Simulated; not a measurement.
# OsBr2, PBE with spin-orbit coupling: a self-consistent calculation at fixed positions

Program: an electronic-structure code (development build), plane waves with its own PAW datasets. The cell is a known structure type with other elements put in, at an estimated volume. It was generated, and needn't be a real material.

## Input

Lengths are in Å, energies in eV and positions fractional. Keys for the starting density, mixing and convergence are left out.

```yaml
crystal:
  lattice:
    - [3.97408019, 0.0, 0.0]
    - [-1.9870406, 3.44165429, 0.0]
    - [-1.9870406, 1.1472181, 6.23561033]
  atoms:
    - { symbol: Os, position: [0.0, 0.0, 0.0], spin: 2, spin_axis: [-0.29906, 0.17266, 0.93848] }
    - { symbol: Br, position: [0.25, 0.75, 0.75] }
    - { symbol: Br, position: [0.75, 0.25, 0.25] }
kpoints:
  mp_grid: { grid: [5, 5, 3], shift: [0.0, 0.0, 0.5] }
magnetization:
  noncollinear: true
  spin_orbit: true
scf:
  occupations: { method: fermi_dirac }
hamiltonian:
  pseudopotentials: { kind: paw_fr }
  xc: pbe
basis:
  ecutwfc: 420
```

## Result

- Free energy: -16978.8992 eV per cell, -5659.6331 eV per atom (its zero depends on the PAW datasets)
- Energy extrapolated to zero smearing: -16978.8824 eV per cell
- Valence electrons: 30
- k-points at the start of the run: 38
- Spin: spinor wavefunctions, with every site's spin moment under 0.01 μB

Electrons near each atom are the smooth valence density's integral over a sphere (radii in Å: Os 1.40, Br 1.40). The spheres may overlap, only waves up to 11 Å⁻¹ are summed, and the values aren't ionic charges.

| Atom | Electrons |
|---|---|
| Os 1 | 14.34 |
| Br 2 | 6.00 |
| Br 3 | 6.00 |

Long-wave Fourier components of the smooth valence density, as its integral over the cell times exp(-iG·r), in electrons:

| h k l | d, Å | Re | Im |
|---|---|---|---|
| 0 0 1 | 6.236 | 13.8 | 0.00 |
| 1 -1 -1 | 3.385 | 10.1 | 0.00 |
| 0 1 0 | 3.385 | 10.1 | 0.00 |
| 1 0 0 | 3.385 | 10.1 | 0.00 |
| 1 -1 0 | 3.230 | 3.36 | 0.00 |
| 0 1 1 | 3.230 | 3.36 | 0.00 |
| 1 0 -1 | 3.230 | 3.36 | 0.00 |
| 0 0 2 | 3.118 | 3.44 | 0.00 |
| 1 -1 -2 | 2.772 | 13.0 | 0.00 |
| 0 1 -1 | 2.772 | 13.0 | 0.00 |
| 1 0 1 | 2.772 | 13.0 | 0.00 |
| 1 -1 1 | 2.533 | 7.46 | 0.00 |
| 1 0 -2 | 2.533 | 7.46 | 0.00 |
| 0 1 2 | 2.533 | 7.46 | 0.00 |

This state isn't known to be the ground state.
